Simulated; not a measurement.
# MnAuSb, PBE: a self-consistent calculation at fixed positions

Program: an electronic-structure code (development build), plane waves with its own PAW datasets. The cell is a known structure type with other elements put in, then strained and with its atoms displaced. It was generated, and needn't be a real material.

## Input

Lengths are in Å, energies in eV and positions fractional. Keys for the starting density, mixing and convergence are left out.

```yaml
crystal:
  lattice:
    - [-0.035248, 3.236852, 3.138745]
    - [3.088881, -0.020701, 3.124198]
    - [3.107131, 3.240555, -0.038951]
  atoms:
    - { symbol: Mn, position: [0.289583, 0.234907, 0.222324] }
    - { symbol: Au, position: [0.515361, 0.503201, 0.478758] }
    - { symbol: Sb, position: [0.014947, 0.009629, 0.990949] }
kpoints:
  mp_grid: { grid: [5, 5, 5], shift: [0.0, 0.0, 0.0] }
magnetization:
  spin_polarized: false
scf:
  occupations: { method: gaussian, width: 0.0948 }
  lower_state_search: "off"
hamiltonian:
  pseudopotentials: { kind: paw }
  xc: pbe
basis:
  ecutwfc: 420
```

## Result

- Free energy: -23531.4225 eV per cell, -7843.8075 eV per atom (its zero depends on the PAW datasets)
- Energy extrapolated to zero smearing: -23531.4147 eV per cell
- Valence electrons: 49
- k-points at the start of the run: 63
- Spin: not polarised

Electrons near each atom are the smooth valence density's integral over a sphere (radii in Å: Mn 1.40, Au 1.40, Sb 1.40). The spheres may overlap, only waves up to 11 Å⁻¹ are summed, and the values aren't ionic charges.

| Atom | Electrons |
|---|---|
| Mn 1 | 14.43 |
| Au 2 | 17.79 |
| Sb 3 | 13.07 |

Long-wave Fourier components of the smooth valence density, as its integral over the cell times exp(-iG·r), in electrons:

| h k l | d, Å | Re | Im |
|---|---|---|---|
| 0 0 1 | 3.685 | -1.23 | -12.6 |
| 1 0 0 | 3.679 | -6.19 | -10.9 |
| 0 1 0 | 3.655 | -2.24 | -11.8 |
| 1 1 1 | 3.624 | -3.61 | 10.3 |
| 1 0 1 | 3.249 | 11.0 | 0.94 |
| 1 1 0 | 3.151 | 10.6 | -1.19 |
| 0 1 1 | 3.115 | 10.8 | -1.52 |
| 0 1 -1 | 2.271 | 23.6 | -2.77 |
| 1 -1 0 | 2.255 | 23.0 | -3.70 |
| 2 1 1 | 2.253 | 23.1 | -3.84 |
| 1 1 2 | 2.243 | 23.2 | 2.60 |
| 1 0 -1 | 2.234 | 22.3 | -6.32 |
| 1 2 1 | 2.196 | 22.7 | -0.11 |
| 1 0 2 | 1.950 | -1.70 | 6.17 |

This state isn't known to be the ground state.
